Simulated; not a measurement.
# GdSi4, PBE: a self-consistent calculation at fixed positions

Program: an electronic-structure code (development build), plane waves with its own PAW datasets. The cell is a known structure type with other elements put in, then strained and with its atoms displaced. It was generated, and needn't be a real material.

## Input

Lengths are in Å, energies in eV and positions fractional. Keys for the starting density, mixing and convergence are left out.

```yaml
crystal:
  lattice:
    - [-0.028919, 4.27139, 0.014448]
    - [4.266068, -0.028919, -0.038645]
    - [2.165193, 2.103807, -4.99664]
  atoms:
    - { symbol: Gd, position: [0.998642, 0.002515, 0.998689] }
    - { symbol: Si, position: [0.749184, 0.281601, 0.504475] }
    - { symbol: Si, position: [0.267252, 0.770211, 0.502455] }
    - { symbol: Si, position: [0.385162, 0.382468, 0.233457] }
    - { symbol: Si, position: [0.613278, 0.631627, 0.769981] }
kpoints:
  mp_grid: { grid: [5, 5, 4], shift: [0.0, 0.0, 0.0] }
magnetization:
  spin_polarized: false
scf:
  occupations: { method: fermi_dirac }
  lower_state_search: "off"
hamiltonian:
  pseudopotentials: { kind: paw }
  xc: pbe
basis:
  ecutwfc: 420
```

## Result

- Free energy: -11869.0521 eV per cell, -2373.8104 eV per atom (its zero depends on the PAW datasets)
- Energy extrapolated to zero smearing: -11868.6430 eV per cell
- Valence electrons: 34
- k-points at the start of the run: 51
- Spin: not polarised

Electrons near each atom are the smooth valence density's integral over a sphere (radii in Å: Gd 1.40, Si 1.40). The spheres may overlap, only waves up to 11 Å⁻¹ are summed, and the values aren't ionic charges.

| Atom | Electrons |
|---|---|
| Gd 1 | 15.86 |
| Si 2 | 3.36 |
| Si 3 | 3.38 |
| Si 4 | 3.56 |
| Si 5 | 3.58 |

Long-wave Fourier components of the smooth valence density, as its integral over the cell times exp(-iG·r), in electrons:

| h k l | d, Å | Re | Im |
|---|---|---|---|
| 0 0 1 | 4.984 | 9.88 | 0.23 |
| 0 1 1 | 3.948 | 9.95 | 0.05 |
| 1 0 0 | 3.935 | 9.66 | 0.11 |
| 1 0 1 | 3.916 | 10.1 | 0.22 |
| 0 1 0 | 3.896 | 9.88 | -0.05 |
| 1 -1 0 | 3.038 | 10.7 | 0.11 |
| 1 1 1 | 2.998 | 10.6 | 0.45 |
| 0 1 2 | 2.645 | 10.0 | -0.02 |
| 1 0 -1 | 2.631 | 10.1 | 0.02 |
| 1 -1 -1 | 2.615 | 10.7 | 0.34 |
| 1 0 2 | 2.614 | 9.95 | 0.22 |
| 0 1 -1 | 2.598 | 10.0 | -0.25 |
| 1 1 2 | 2.578 | 10.5 | -0.25 |
| 1 -1 1 | 2.574 | 10.3 | 0.41 |

This state isn't known to be the ground state.
